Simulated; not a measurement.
# Ta2Te8, a composed functional: a self-consistent calculation at fixed positions

Program: an electronic-structure code (development build), plane waves with its own PAW datasets. The cell is strained, with displaced atoms. It was generated, and needn't be a real material.

## Input

Lengths are in Å, energies in eV and positions fractional. Keys for the starting density, mixing and convergence are left out.

```yaml
crystal:
  lattice:
    - [6.562506, 0.082221, 0.067136]
    - [0.082221, 6.678055, 0.057487]
    - [0.070176, 0.06009, 6.880383]
  atoms:
    - { symbol: Ta, position: [0.968892, 0.03737, 0.20769] }
    - { symbol: Ta, position: [0.992317, 0.971935, 0.734626] }
    - { symbol: Te, position: [0.168366, 0.329769, 0.042007] }
    - { symbol: Te, position: [0.655242, 0.148098, 0.955944] }
    - { symbol: Te, position: [0.823571, 0.690264, 0.006672] }
    - { symbol: Te, position: [0.34772, 0.898174, 0.999858] }
    - { symbol: Te, position: [0.871812, 0.327865, 0.507397] }
    - { symbol: Te, position: [0.320202, 0.180661, 0.516425] }
    - { symbol: Te, position: [0.166197, 0.649447, 0.506311] }
    - { symbol: Te, position: [0.673241, 0.822348, 0.490784] }
kpoints:
  mp_grid: { grid: [3, 3, 3], shift: [0.0, 0.0, 0.0] }
magnetization:
  spin_polarized: false
scf:
  occupations: { method: fermi_dirac }
  lower_state_search: "off"
hamiltonian:
  pseudopotentials: { kind: paw }
  xc: { exchange: rpbe, correlation: lda }
basis:
  ecutwfc: 420
```

## Result

- Free energy: -76443.8112 eV per cell, -7644.3811 eV per atom (its zero depends on the PAW datasets)
- Energy extrapolated to zero smearing: -76443.7182 eV per cell
- Valence electrons: 154
- k-points at the start of the run: 14
- Spin: not polarised

Electrons near each atom are the smooth valence density's integral over a sphere (radii in Å: Ta 1.40, Te 1.40). The spheres may overlap, only waves up to 11 Å⁻¹ are summed, and the values aren't ionic charges.

| Atom | Electrons |
|---|---|
| Ta 1 | 11.09 |
| Ta 2 | 11.03 |
| Te 3 | 14.17 |
| Te 4 | 14.24 |
| Te 5 | 14.15 |
| Te 6 | 14.19 |
| Te 7 | 14.15 |
| Te 8 | 14.06 |
| Te 9 | 14.09 |
| Te 10 | 14.10 |

Long-wave Fourier components of the smooth valence density, as its integral over the cell times exp(-iG·r), in electrons:

| h k l | d, Å | Re | Im |
|---|---|---|---|
| 0 0 1 | 6.879 | 0.94 | 1.80 |
| 0 1 0 | 6.676 | 26.6 | -3.88 |
| 1 0 0 | 6.560 | 23.3 | 0.90 |
| 0 1 1 | 4.832 | 9.41 | 3.00 |
| 1 0 1 | 4.796 | -6.74 | -0.03 |
| 0 1 -1 | 4.750 | 12.4 | -4.80 |
| 1 1 0 | 4.738 | -17.9 | 1.33 |
| 1 0 -1 | 4.700 | -2.60 | 5.71 |
| 1 -1 0 | 4.623 | -0.32 | 5.93 |
| 1 1 1 | 3.951 | -7.52 | 4.57 |
| 1 1 -1 | 3.854 | 2.71 | -4.16 |
| 1 -1 1 | 3.841 | 8.89 | -10.4 |
| 1 -1 -1 | 3.832 | -6.48 | -1.25 |
| 0 0 2 | 3.439 | 66.4 | -8.74 |

This state isn't known to be the ground state.
